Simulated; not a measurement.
# TmF2, PBE +U with spin-orbit coupling: a self-consistent calculation at fixed positions

Program: an electronic-structure code (development build), plane waves with its own PAW datasets. The cell is a known structure type with other elements put in, at an estimated volume, with no exact symmetry. It was generated, and needn't be a real material.

## Input

Lengths are in Å, energies in eV and positions fractional. Keys for the starting density, mixing and convergence are left out.

```yaml
crystal:
  lattice:
    - [0.0, 2.86472261, 2.86472261]
    - [2.86472261, 0.0, 2.86472261]
    - [2.86472261, 2.86472261, 0.0]
  atoms:
    - { symbol: Tm, position: [0.982040713, 0.008287448, 0.999915904] }
    - { symbol: F, position: [0.265173379, 0.24632336, 0.234246551] }
    - { symbol: F, position: [0.723807001, 0.747930062, 0.75007929] }
kpoints:
  mp_grid: { grid: [5, 5, 5], shift: [0.0, 0.0, 0.0] }
magnetization:
  noncollinear: true
  spin_orbit: true
scf:
  occupations: { method: gaussian, width: 0.0106 }
hamiltonian:
  pseudopotentials: { kind: paw_fr }
  xc: pbe
  hubbard:
    projectors: all-electron-ortho-atomic
    sites: [{ species: Tm, l: f, u_eff: 2.49 }]
    double_counting: amf
basis:
  ecutwfc: 420
```

## Result

- Free energy: -14549.1965 eV per cell, -4849.7322 eV per atom (its zero depends on the PAW datasets)
- Energy extrapolated to zero smearing: -14549.1942 eV per cell
- Valence electrons: 37
- k-points at the start of the run: 63
- Spin: spinor wavefunctions, with every site's spin moment under 0.01 μB

Electrons near each atom are the smooth valence density's integral over a sphere (radii in Å: Tm 1.40, F 0.96). The spheres may overlap, only waves up to 11 Å⁻¹ are summed, and the values aren't ionic charges.

| Atom | Electrons |
|---|---|
| Tm 1 | 20.77 |
| F 2 | 6.70 |
| F 3 | 6.70 |

Eigenvalues of the Hubbard occupation matrices (spin and orbital together):

- Tm 1 4f: 0.38 0.38 1.00 1.00 1.00 1.00 1.00 1.00 1.00 1.00 1.00 1.00 1.00 1.00

Long-wave Fourier components of the smooth valence density, as its integral over the cell times exp(-iG·r), in electrons:

| h k l | d, Å | Re | Im |
|---|---|---|---|
| 0 1 0 | 3.308 | 16.7 | -0.86 |
| 1 0 0 | 3.308 | 15.1 | 1.82 |
| 0 0 1 | 3.308 | 17.3 | 0.04 |
| 1 1 1 | 3.308 | 17.5 | 1.11 |
| 0 1 1 | 2.865 | 4.71 | -1.52 |
| 1 0 1 | 2.865 | 4.66 | 0.85 |
| 1 1 0 | 2.865 | 4.76 | 0.38 |
| 0 1 -1 | 2.026 | 20.0 | -0.88 |
| 1 0 -1 | 2.026 | 19.8 | 1.21 |
| 1 1 2 | 2.026 | 19.9 | 1.96 |
| 1 2 1 | 2.026 | 19.9 | 1.08 |
| 1 -1 0 | 2.026 | 19.7 | 2.08 |
| 2 1 1 | 2.026 | 19.6 | 3.14 |
| 0 2 1 | 1.728 | 9.54 | -1.06 |

A later search on this cell and these settings reached a state 259 meV per atom lower, so the state above isn't the ground state. An open f shell has many self-consistent states, and a run often ends in a higher one.
